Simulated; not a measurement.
# TmBi2IO4, a composed functional +U: a self-consistent calculation at fixed positions

Program: an electronic-structure code (development build), plane waves with its own PAW datasets. The cell is a slab in vacuum. It was generated, and needn't be a real material.

## Input

Lengths are in Å, energies in eV and positions fractional. Keys for the starting density, mixing and convergence are left out.

```yaml
crystal:
  lattice:
    - [5.171208, 0.0, 0.0]
    - [-0.306603, -9.126627, 0.0]
    - [0.0, 0.0, 13.086634]
  atoms:
    - { symbol: Tm, position: [0.609935, 0.984944, 0.161104], spin: 2.0 }
    - { symbol: Bi, position: [0.107377, 0.715582, 0.16298], spin: 0.0 }
    - { symbol: Bi, position: [0.107961, 0.259167, 0.166241], spin: 0.0 }
    - { symbol: I, position: [0.624773, 0.484914, 0.164764], spin: 0.0 }
    - { symbol: O, position: [0.864994, 0.853535, 0.052178], spin: 0.0 }
    - { symbol: O, position: [0.365243, 0.849797, 0.051684], spin: 0.0 }
    - { symbol: O, position: [0.870739, 0.139225, 0.050727], spin: 0.0 }
    - { symbol: O, position: [0.377921, 0.143224, 0.054057], spin: 0.0 }
kpoints:
  mp_grid: { grid: [4, 2, 1], shift: [0.0, 0.0, 0.0] }
magnetization:
  spin_polarized: true
scf:
  occupations: { method: fermi_dirac }
hamiltonian:
  pseudopotentials: { kind: paw }
  xc: { exchange: { rpbe: 0.73, pbe: 0.27 }, correlation: pbesol }
  hubbard:
    projectors: all-electron-ortho-atomic
    sites: [{ species: Tm, l: f, u_eff: 2.23 }]
basis:
  ecutwfc: 420
```

## Result

- Free energy: -47585.9297 eV per cell, -5948.2412 eV per atom (its zero depends on the PAW datasets)
- Energy extrapolated to zero smearing: -47585.8380 eV per cell
- Valence electrons: 94
- k-points at the start of the run: 6
- Spin: collinear
- Total spin moment of the cell: about 3.5 μB

Electrons near each atom are the smooth valence density's integral over a sphere (radii in Å: Tm 1.40, Bi 1.40, I 1.40, O 0.95). The spheres may overlap, only waves up to 11 Å⁻¹ are summed, and the values aren't ionic charges. The spin moments are the program's own, from other spheres that don't overlap.

| Atom | Electrons | Spin moment, μB |
|---|---|---|
| Tm 1 | 20.82 | 1.59 |
| Bi 2 | 12.67 | -0.02 |
| Bi 3 | 12.70 | 0.00 |
| I 4 | 15.07 | -0.01 |
| O 5 | 5.37 | 0.50 |
| O 6 | 5.40 | 0.45 |
| O 7 | 5.38 | 0.44 |
| O 8 | 5.36 | 0.51 |

Eigenvalues of the Hubbard occupation matrices (spin up; spin down):

- Tm 1 4f: 1.00 1.00 1.00 1.00 1.00 1.00 1.00; 0.04 0.37 0.99 0.99 1.00 1.00 1.00

Long-wave Fourier components of the smooth valence density, as its integral over the cell times exp(-iG·r), in electrons:

| h k l | d, Å | Re | Im |
|---|---|---|---|
| 0 0 1 | 13.087 | 57.7 | -65.0 |
| 0 1 0 | 9.127 | 16.4 | 0.57 |
| 0 1 1 | 7.486 | 15.2 | -5.22 |
| 0 1 -1 | 7.486 | 15.0 | 6.64 |
| 0 0 2 | 6.543 | -9.97 | -67.7 |
| 0 1 2 | 5.318 | 11.3 | -10.2 |
| 0 1 -2 | 5.318 | 9.97 | 11.5 |
| 1 0 0 | 5.168 | -7.03 | 7.95 |
| 1 0 1 | 4.807 | 2.44 | 10.3 |
| 1 0 -1 | 4.807 | -10.5 | -1.39 |
| 1 -1 0 | 4.563 | -6.90 | 5.03 |
| 0 2 0 | 4.563 | 5.51 | 2.51 |
| 1 1 0 | 4.434 | -7.39 | 4.03 |
| 0 0 3 | 4.362 | -41.1 | -20.5 |

This state isn't known to be the ground state. An open f shell has many self-consistent states, and a run often ends in a higher one.
